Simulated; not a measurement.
# B6Sm, a composed functional: a self-consistent calculation at fixed positions

Program: an electronic-structure code (development build), plane waves with its own PAW datasets. The cell is a known structure type with other elements put in, at an estimated volume. It was generated, and needn't be a real material.

## Input

Lengths are in Å, energies in eV and positions fractional. Keys for the starting density, mixing and convergence are left out.

```yaml
crystal:
  lattice:
    - [4.14184907, 0.0, 0.0]
    - [0.0, 4.14184907, 0.0]
    - [0.0, 0.0, 4.14184907]
  atoms:
    - { symbol: B, position: [0.197, 0.5, 0.5] }
    - { symbol: B, position: [0.5, 0.197, 0.5] }
    - { symbol: B, position: [0.803, 0.5, 0.5] }
    - { symbol: B, position: [0.5, 0.803, 0.5] }
    - { symbol: B, position: [0.5, 0.5, 0.197] }
    - { symbol: B, position: [0.5, 0.5, 0.803] }
    - { symbol: Sm, position: [0.0, 0.0, 0.0] }
kpoints:
  mp_grid: { grid: [4, 4, 4], shift: [0.5, 0.5, 0.5] }
magnetization:
  spin_polarized: false
scf:
  occupations: { method: fermi_dirac }
  lower_state_search: "off"
hamiltonian:
  pseudopotentials: { kind: paw }
  xc:
    exchange: { pbe: { weight: 1.0, kappa: 0.58, mu: 0.2617 } }
    correlation: { pbe: { weight: 1.0, beta: 0.0374 } }
basis:
  ecutwfc: 420
```

## Result

- Free energy: -9242.5063 eV per cell, -1320.3580 eV per atom (its zero depends on the PAW datasets)
- Energy extrapolated to zero smearing: -9242.1526 eV per cell
- Valence electrons: 34
- k-points at the start of the run: 4
- Spin: not polarised

Electrons near each atom are the smooth valence density's integral over a sphere (radii in Å: B 1.15, Sm 1.40). The spheres may overlap, only waves up to 11 Å⁻¹ are summed, and the values aren't ionic charges.

| Atom | Electrons |
|---|---|
| B 1 | 3.57 |
| B 2 | 3.57 |
| B 3 | 3.57 |
| B 4 | 3.57 |
| B 5 | 3.57 |
| B 6 | 3.57 |
| Sm 7 | 13.65 |

Long-wave Fourier components of the smooth valence density, as its integral over the cell times exp(-iG·r), in electrons:

| h k l | d, Å | Re | Im |
|---|---|---|---|
| 0 0 1 | 4.142 | 4.29 | 0.00 |
| 0 1 0 | 4.142 | 4.29 | 0.00 |
| 1 0 0 | 4.142 | 4.29 | 0.00 |
| 0 1 1 | 2.929 | 9.39 | 0.00 |
| 0 1 -1 | 2.929 | 9.39 | 0.00 |
| 1 0 1 | 2.929 | 9.39 | 0.00 |
| 1 0 -1 | 2.929 | 9.39 | 0.00 |
| 1 1 0 | 2.929 | 9.39 | 0.00 |
| 1 -1 0 | 2.929 | 9.39 | 0.00 |
| 1 1 1 | 2.391 | 8.72 | 0.00 |
| 1 1 -1 | 2.391 | 8.72 | 0.00 |
| 1 -1 1 | 2.391 | 8.72 | 0.00 |
| 1 -1 -1 | 2.391 | 8.72 | 0.00 |
| 0 0 2 | 2.071 | 7.01 | 0.00 |

This state isn't known to be the ground state.
